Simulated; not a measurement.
# YB6, LDA: a self-consistent calculation at fixed positions

Program: an electronic-structure code (development build), plane waves with its own PAW datasets. The cell is a slab in vacuum. It was generated, and needn't be a real material.

## Input

Lengths are in Å, energies in eV and positions fractional. Keys for the starting density, mixing and convergence are left out.

```yaml
crystal:
  lattice:
    - [4.056384, 0.0, 0.0]
    - [-0.09842, -4.054451, 0.0]
    - [0.0, 0.0, 13.189002]
  atoms:
    - { symbol: "Y", position: [0.978358, 0.979266, 0.116836] }
    - { symbol: B, position: [0.550909, 0.753619, 0.256897] }
    - { symbol: B, position: [0.509667, 0.494035, 0.175363] }
    - { symbol: B, position: [0.514114, 0.153949, 0.263689] }
    - { symbol: B, position: [0.499541, 0.500761, 0.04397] }
    - { symbol: B, position: [0.218739, 0.471399, 0.276375] }
    - { symbol: B, position: [0.793294, 0.463814, 0.268027] }
kpoints:
  mp_grid: { grid: [5, 5, 1], shift: [0.5, 0.5, 0.0] }
magnetization:
  spin_polarized: false
scf:
  occupations: { method: methfessel_paxton, width: 0.2322 }
  lower_state_search: "off"
hamiltonian:
  pseudopotentials: { kind: paw }
  xc: lda
basis:
  ecutwfc: 420
```

## Result

- Free energy: -4638.3608 eV per cell, -662.6230 eV per atom (its zero depends on the PAW datasets)
- Energy extrapolated to zero smearing: -4638.3569 eV per cell
- Valence electrons: 29
- k-points at the start of the run: 13
- Spin: not polarised

Electrons near each atom are the smooth valence density's integral over a sphere (radii in Å: Y 1.40, B 1.15). The spheres may overlap, only waves up to 11 Å⁻¹ are summed, and the values aren't ionic charges.

| Atom | Electrons |
|---|---|
| Y 1 | 8.72 |
| B 2 | 3.80 |
| B 3 | 3.74 |
| B 4 | 3.33 |
| B 5 | 2.40 |
| B 6 | 3.08 |
| B 7 | 3.54 |

Long-wave Fourier components of the smooth valence density, as its integral over the cell times exp(-iG·r), in electrons:

| h k l | d, Å | Re | Im |
|---|---|---|---|
| 0 0 1 | 13.189 | 10.6 | -21.8 |
| 0 0 2 | 6.595 | -8.46 | -10.2 |
| 0 0 3 | 4.396 | -2.69 | 0.95 |
| 1 0 0 | 4.055 | -0.12 | 1.91 |
| 0 1 0 | 4.054 | 0.23 | 0.45 |
| 1 0 1 | 3.876 | 3.82 | 1.39 |
| 1 0 -1 | 3.876 | 0.72 | 0.13 |
| 0 1 1 | 3.876 | 2.67 | 1.04 |
| 0 1 -1 | 3.876 | 2.39 | 0.55 |
| 1 0 2 | 3.454 | 3.71 | -4.63 |
| 1 0 -2 | 3.454 | 1.73 | 3.09 |
| 0 1 2 | 3.454 | 3.27 | -3.92 |
| 0 1 -2 | 3.454 | 1.28 | 4.81 |
| 0 0 4 | 3.297 | 0.28 | -3.31 |

This state isn't known to be the ground state.
